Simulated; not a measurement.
# RbS3Ta, r2SCAN: a self-consistent calculation at fixed positions

Program: an electronic-structure code (development build), plane waves with its own PAW datasets. The cell is a known structure type with other elements put in, at an estimated volume. It was generated, and needn't be a real material.

## Input

Lengths are in Å, energies in eV and positions fractional. Keys for the starting density, mixing and convergence are left out.

```yaml
crystal:
  lattice:
    - [4.650369, 0.0, 0.0]
    - [0.0, 4.650369, 0.0]
    - [0.0, 0.0, 4.650369]
  atoms:
    - { symbol: Rb, position: [0.0, 0.0, 0.0] }
    - { symbol: S, position: [0.5, 0.5, 0.0] }
    - { symbol: S, position: [0.0, 0.5, 0.5] }
    - { symbol: S, position: [0.5, 0.0, 0.5] }
    - { symbol: Ta, position: [0.5, 0.5, 0.5] }
kpoints:
  mp_grid: { grid: [4, 4, 4], shift: [0.0, 0.0, 0.0] }
magnetization:
  spin_polarized: false
scf:
  occupations: { method: methfessel_paxton, width: 0.034 }
  lower_state_search: "off"
hamiltonian:
  pseudopotentials: { kind: paw }
  xc: r2scan
basis:
  ecutwfc: 500
```

## Result

- Free energy: -15945.0853 eV per cell, -3189.0171 eV per atom (its zero depends on the PAW datasets)
- Energy extrapolated to zero smearing: -15945.0853 eV per cell
- Valence electrons: 40
- k-points at the start of the run: 10
- Spin: not polarised

Electrons near each atom are the smooth valence density's integral over a sphere (radii in Å: Rb 1.40, S 1.32, Ta 1.40). The spheres may overlap, only waves up to 11 Å⁻¹ are summed, and the values aren't ionic charges.

| Atom | Electrons |
|---|---|
| Rb 1 | 7.53 |
| S 2 | 5.60 |
| S 3 | 5.60 |
| S 4 | 5.60 |
| Ta 5 | 11.64 |

Long-wave Fourier components of the smooth valence density, as its integral over the cell times exp(-iG·r), in electrons:

| h k l | d, Å | Re | Im |
|---|---|---|---|
| 0 0 1 | 4.650 | -7.43 | 0.00 |
| 0 1 0 | 4.650 | -7.43 | 0.00 |
| 1 0 0 | 4.650 | -7.43 | 0.00 |
| 0 1 1 | 3.288 | 8.74 | 0.00 |
| 0 1 -1 | 3.288 | 8.74 | 0.00 |
| 1 0 1 | 3.288 | 8.74 | 0.00 |
| 1 0 -1 | 3.288 | 8.74 | 0.00 |
| 1 1 0 | 3.288 | 8.74 | 0.00 |
| 1 -1 0 | 3.288 | 8.74 | 0.00 |
| 1 1 1 | 2.685 | 4.32 | 0.00 |
| 1 1 -1 | 2.685 | 4.32 | 0.00 |
| 1 -1 1 | 2.685 | 4.32 | 0.00 |
| 1 -1 -1 | 2.685 | 4.32 | 0.00 |
| 0 0 2 | 2.325 | 11.6 | 0.00 |

This state isn't known to be the ground state.
